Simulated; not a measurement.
# K4P6, r2SCAN50: a self-consistent calculation at fixed positions

Program: an electronic-structure code (development build), plane waves with its own PAW datasets. The cell is a known structure type with other elements put in, at an estimated volume. It was generated, and needn't be a real material.

## Input

Lengths are in Å, energies in eV and positions fractional. Keys for the starting density, mixing and convergence are left out.

```yaml
crystal:
  lattice:
    - [-4.85564, 0.0, 4.595621]
    - [4.85564, 0.0, 4.595621]
    - [0.0, 7.303424, 4.595621]
  atoms:
    - { symbol: K, position: [0.75, 0.25, 0.5] }
    - { symbol: K, position: [0.25, 0.75, 0.5] }
    - { symbol: P, position: [0.1246, 0.1246, 0.1424] }
    - { symbol: P, position: [0.267, 0.267, 0.8576] }
    - { symbol: P, position: [0.8754, 0.8754, 0.8576] }
    - { symbol: P, position: [0.733, 0.733, 0.1424] }
    - { symbol: P, position: [0.8565, 0.8565, 0.287] }
    - { symbol: P, position: [0.1435, 0.1435, 0.713] }
    - { symbol: K, position: [0.71227, 0.28773, 0.0] }
    - { symbol: K, position: [0.28773, 0.71227, 0.0] }
kpoints:
  mp_grid: { grid: [2, 2, 2], shift: [0, 0, 0] }
magnetization:
  spin_polarized: false
scf:
  occupations: { method: fermi_dirac }
hamiltonian:
  pseudopotentials: { kind: paw }
  xc: r2scan50
basis:
  ecutwfc: 500
```

## Result

The hybrid ran on the mesh above. Its free energy and density were then corrected to a 3×3×3 mesh, by adding the change that an r2SCAN run showed between the two meshes.

- Free energy: -10726.3201 eV per cell, -1072.6320 eV per atom (its zero depends on the PAW datasets)
- Valence electrons: 66
- k-points at the start of the run: 5
- Spin: not polarised

Electrons near each atom are the smooth valence density's integral over a sphere (radii in Å: K 1.40, P 1.39). The spheres may overlap, only waves up to 11 Å⁻¹ are summed, and the values aren't ionic charges.

| Atom | Electrons |
|---|---|
| K 1 | 7.80 |
| K 2 | 7.80 |
| P 3 | 4.88 |
| P 4 | 4.88 |
| P 5 | 4.88 |
| P 6 | 4.88 |
| P 7 | 4.86 |
| P 8 | 4.86 |
| K 9 | 7.81 |
| K 10 | 7.81 |

Long-wave Fourier components of the smooth valence density, as its integral over the cell times exp(-iG·r), in electrons:

| h k l | d, Å | Re | Im |
|---|---|---|---|
| 0 0 1 | 7.303 | 8.76 | 0.00 |
| 0 1 0 | 6.072 | 6.21 | 0.00 |
| 0 1 1 | 6.072 | 6.21 | 0.00 |
| 1 0 0 | 6.072 | 6.21 | 0.00 |
| 1 0 1 | 6.072 | 6.21 | 0.00 |
| 1 -1 0 | 4.856 | -5.27 | 0.00 |
| 1 1 1 | 4.596 | -3.93 | 0.00 |
| 1 -1 1 | 4.043 | 6.98 | 0.00 |
| 1 -1 -1 | 4.043 | 6.98 | 0.00 |
| 0 1 2 | 3.934 | -7.16 | 0.00 |
| 0 1 -1 | 3.934 | -7.16 | 0.00 |
| 1 0 2 | 3.934 | -7.16 | 0.00 |
| 1 0 -1 | 3.934 | -7.16 | 0.00 |
| 1 1 0 | 3.890 | 17.4 | 0.00 |

This state isn't known to be the ground state.
